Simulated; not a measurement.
# O6PtNa2H6, r2SCAN: a self-consistent calculation at fixed positions

Program: an electronic-structure code (development build), plane waves with its own PAW datasets. The cell is disordered. It was generated, and needn't be a real material.

## Input

Lengths are in Å, energies in eV and positions fractional. Keys for the starting density, mixing and convergence are left out.

```yaml
crystal:
  lattice:
    - [5.22546, -0.484611, 1.154767]
    - [-0.911941, 5.216738, -0.062684]
    - [0.539866, 0.73119, 5.522538]
  atoms:
    - { symbol: O, position: [0.786733, 0.967754, 0.122678] }
    - { symbol: O, position: [0.133419, 0.020445, 0.14515] }
    - { symbol: O, position: [0.719163, 0.57815, 0.108525] }
    - { symbol: O, position: [0.072859, 0.839265, 0.817798] }
    - { symbol: O, position: [0.598099, 0.215602, 0.109583] }
    - { symbol: O, position: [0.525084, 0.788697, 0.994756] }
    - { symbol: Pt, position: [0.128821, 0.455108, 0.003803] }
    - { symbol: Na, position: [0.212953, 0.266284, 0.494215] }
    - { symbol: Na, position: [0.724285, 0.531434, 0.661125] }
    - { symbol: H, position: [0.825053, 0.984586, 0.817863] }
    - { symbol: H, position: [0.165231, 0.81932, 0.501484] }
    - { symbol: H, position: [0.918487, 0.734703, 0.236586] }
    - { symbol: H, position: [0.652055, 0.946634, 0.629688] }
    - { symbol: H, position: [0.336679, 0.90012, 0.257428] }
    - { symbol: H, position: [0.5349, 0.035219, 0.437606] }
kpoints:
  mp_grid: { grid: [4, 4, 4], shift: [0.5, 0.0, 0.0] }
magnetization:
  spin_polarized: false
scf:
  occupations: { method: fermi_dirac }
  lower_state_search: "off"
hamiltonian:
  pseudopotentials: { kind: paw }
  xc: r2scan
basis:
  ecutwfc: 500
```

## Result

- Free energy: -18992.5987 eV per cell, -1266.1732 eV per atom (its zero depends on the PAW datasets)
- Energy extrapolated to zero smearing: -18992.5103 eV per cell
- Valence electrons: 78
- k-points at the start of the run: 32
- Spin: not polarised

Electrons near each atom are the smooth valence density's integral over a sphere (radii in Å: O 0.95, Pt 1.40, Na 1.40, H 0.66). The spheres may overlap, only waves up to 11 Å⁻¹ are summed, and the values aren't ionic charges.

| Atom | Electrons |
|---|---|
| O 1 | 5.37 |
| O 2 | 5.41 |
| O 3 | 5.37 |
| O 4 | 5.40 |
| O 5 | 5.35 |
| O 6 | 5.39 |
| Pt 7 | 16.61 |
| Na 8 | 8.27 |
| Na 9 | 8.24 |
| H 10 | 0.44 |
| H 11 | 0.52 |
| H 12 | 0.47 |
| H 13 | 0.52 |
| H 14 | 0.46 |
| H 15 | 0.45 |

Long-wave Fourier components of the smooth valence density, as its integral over the cell times exp(-iG·r), in electrons:

| h k l | d, Å | Re | Im |
|---|---|---|---|
| 0 0 1 | 5.251 | 24.5 | -4.23 |
| 0 1 0 | 5.021 | -8.06 | -0.70 |
| 1 0 0 | 4.894 | 9.27 | -2.16 |
| 1 0 1 | 4.381 | 4.63 | 3.43 |
| 1 -1 0 | 4.198 | 7.45 | 1.17 |
| 0 1 1 | 4.035 | -9.82 | -0.98 |
| 1 -1 1 | 3.501 | -4.68 | 10.1 |
| 0 1 -1 | 3.325 | 3.40 | 14.3 |
| 1 1 1 | 3.132 | 2.34 | 8.91 |
| 1 0 -1 | 3.102 | 4.22 | -0.72 |
| 1 -1 -1 | 3.095 | -13.2 | 10.5 |
| 1 1 0 | 3.070 | -11.9 | -2.12 |
| 1 0 2 | 2.722 | 14.6 | -8.90 |
| 0 0 2 | 2.625 | 14.2 | -17.2 |

This state isn't known to be the ground state.
